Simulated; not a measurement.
# Sn8Ge4B, r2SCAN: a self-consistent calculation at fixed positions

Program: an electronic-structure code (development build), plane waves with its own PAW datasets. The cell is a crystal's, with a point defect. It was generated, and needn't be a real material.

## Input

Lengths are in Å, energies in eV and positions fractional. Keys for the starting density, mixing and convergence are left out.

```yaml
crystal:
  lattice:
    - [4.227792, -0.025749, -0.009483]
    - [2.17242, -7.891155, -4.20532]
    - [0.018609, 0.011409, -8.423384]
  atoms:
    - { symbol: Sn, position: [0.446342, 0.092334, 0.342835] }
    - { symbol: Sn, position: [0.441224, 0.106923, 0.819452] }
    - { symbol: Sn, position: [0.511107, 0.892584, 0.177712] }
    - { symbol: Sn, position: [0.556231, 0.895376, 0.681721] }
    - { symbol: Sn, position: [0.756348, 0.506563, 0.140077] }
    - { symbol: Sn, position: [0.737408, 0.502257, 0.625678] }
    - { symbol: Sn, position: [0.268483, 0.502921, 0.390404] }
    - { symbol: Sn, position: [0.223482, 0.499798, 0.889199] }
    - { symbol: Ge, position: [0.103394, 0.789251, 0.476961] }
    - { symbol: Ge, position: [0.085361, 0.791656, 0.979304] }
    - { symbol: Ge, position: [0.929351, 0.18641, 0.034129] }
    - { symbol: Ge, position: [0.900639, 0.188351, 0.535414] }
    - { symbol: B, position: [0.996596, 0.068289, 0.822835] }
kpoints:
  mp_grid: { grid: [5, 3, 3], shift: [0.5, 0.0, 0.0] }
magnetization:
  spin_polarized: false
scf:
  occupations: { method: fermi_dirac, width: 0.0534 }
  lower_state_search: "off"
hamiltonian:
  pseudopotentials: { kind: paw }
  xc: r2scan
basis:
  ecutwfc: 500
```

## Result

- Free energy: -65667.8019 eV per cell, -5051.3694 eV per atom (its zero depends on the PAW datasets)
- Energy extrapolated to zero smearing: -65667.7731 eV per cell
- Valence electrons: 171
- k-points at the start of the run: 23
- Spin: not polarised

Electrons near each atom are the smooth valence density's integral over a sphere (radii in Å: Sn 1.40, Ge 1.40, B 1.15). The spheres may overlap, only waves up to 11 Å⁻¹ are summed, and the values aren't ionic charges.

| Atom | Electrons |
|---|---|
| Sn 1 | 12.36 |
| Sn 2 | 12.70 |
| Sn 3 | 12.31 |
| Sn 4 | 12.41 |
| Sn 5 | 12.21 |
| Sn 6 | 12.23 |
| Sn 7 | 12.26 |
| Sn 8 | 12.20 |
| Ge 9 | 12.76 |
| Ge 10 | 12.92 |
| Ge 11 | 12.75 |
| Ge 12 | 12.94 |
| B 13 | 3.03 |

Long-wave Fourier components of the smooth valence density, as its integral over the cell times exp(-iG·r), in electrons:

| h k l | d, Å | Re | Im |
|---|---|---|---|
| 0 1 0 | 7.883 | 8.78 | 1.81 |
| 0 0 1 | 7.438 | -1.01 | 2.62 |
| 0 1 1 | 7.421 | 3.96 | 3.47 |
| 0 1 -1 | 4.465 | -1.89 | -2.32 |
| 0 2 1 | 4.453 | 0.74 | 0.40 |
| 0 1 2 | 4.212 | -2.19 | 1.95 |
| 1 1 0 | 4.096 | -1.57 | -2.87 |
| 1 0 0 | 4.071 | 1.24 | -3.72 |
| 0 2 0 | 3.942 | 16.9 | -7.22 |
| 1 1 1 | 3.785 | -5.68 | -2.56 |
| 1 0 -1 | 3.772 | 8.15 | -4.25 |
| 0 0 2 | 3.719 | 18.7 | -0.58 |
| 0 2 2 | 3.710 | -16.1 | -1.29 |
| 1 2 1 | 3.425 | 3.44 | -2.19 |

This state isn't known to be the ground state.
